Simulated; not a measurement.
# YbOs2Si2, a composed functional: a self-consistent calculation at fixed positions

Program: an electronic-structure code (development build), plane waves with its own PAW datasets. The cell is strained, with displaced atoms. It was generated, and needn't be a real material.

## Input

Lengths are in Å, energies in eV and positions fractional. Keys for the starting density, mixing and convergence are left out.

```yaml
crystal:
  lattice:
    - [0.121554, 4.152303, -0.099507]
    - [3.904993, 0.121554, 0.008422]
    - [2.003433, 2.253186, -4.668125]
  atoms:
    - { symbol: Yb, position: [0.985371, 0.000642, 0.987335] }
    - { symbol: Os, position: [0.751941, 0.239635, 0.521238] }
    - { symbol: Os, position: [0.24297, 0.753239, 0.53081] }
    - { symbol: Si, position: [0.351803, 0.380072, 0.264106] }
    - { symbol: Si, position: [0.643161, 0.618175, 0.742449] }
kpoints:
  mp_grid: { grid: [5, 5, 4], shift: [0.0, 0.5, 0.0] }
magnetization:
  spin_polarized: false
scf:
  occupations: { method: gaussian, width: 0.0351 }
  lower_state_search: "off"
hamiltonian:
  pseudopotentials: { kind: paw }
  xc: { exchange: rpbe, correlation: lda }
basis:
  ecutwfc: 420
```

## Result

- Free energy: -38167.2227 eV per cell, -7633.4445 eV per atom (its zero depends on the PAW datasets)
- Energy extrapolated to zero smearing: -38167.2214 eV per cell
- Valence electrons: 64
- k-points at the start of the run: 51
- Spin: not polarised

Electrons near each atom are the smooth valence density's integral over a sphere (radii in Å: Yb 1.40, Os 1.40, Si 1.40). The spheres may overlap, only waves up to 11 Å⁻¹ are summed, and the values aren't ionic charges.

| Atom | Electrons |
|---|---|
| Yb 1 | 22.26 |
| Os 2 | 15.60 |
| Os 3 | 15.54 |
| Si 4 | 4.43 |
| Si 5 | 4.93 |

Long-wave Fourier components of the smooth valence density, as its integral over the cell times exp(-iG·r), in electrons:

| h k l | d, Å | Re | Im |
|---|---|---|---|
| 0 0 1 | 4.618 | -5.14 | 5.72 |
| 1 0 1 | 3.852 | 15.6 | 3.21 |
| 1 0 0 | 3.712 | 16.8 | 1.70 |
| 0 1 0 | 3.601 | 16.5 | -0.07 |
| 0 1 1 | 3.584 | 14.4 | 1.63 |
| 1 1 1 | 2.929 | 0.38 | 5.00 |
| 1 -1 0 | 2.757 | 0.59 | 1.62 |
| 1 0 2 | 2.532 | 14.8 | 3.75 |
| 1 1 2 | 2.508 | 28.3 | -0.67 |
| 1 1 0 | 2.441 | 28.4 | 1.78 |
| 0 1 -1 | 2.424 | 14.7 | -1.19 |
| 1 0 -1 | 2.415 | 14.2 | 0.08 |
| 0 1 2 | 2.409 | 16.2 | 1.71 |
| 1 -1 1 | 2.408 | 27.8 | 0.10 |

This state isn't known to be the ground state.
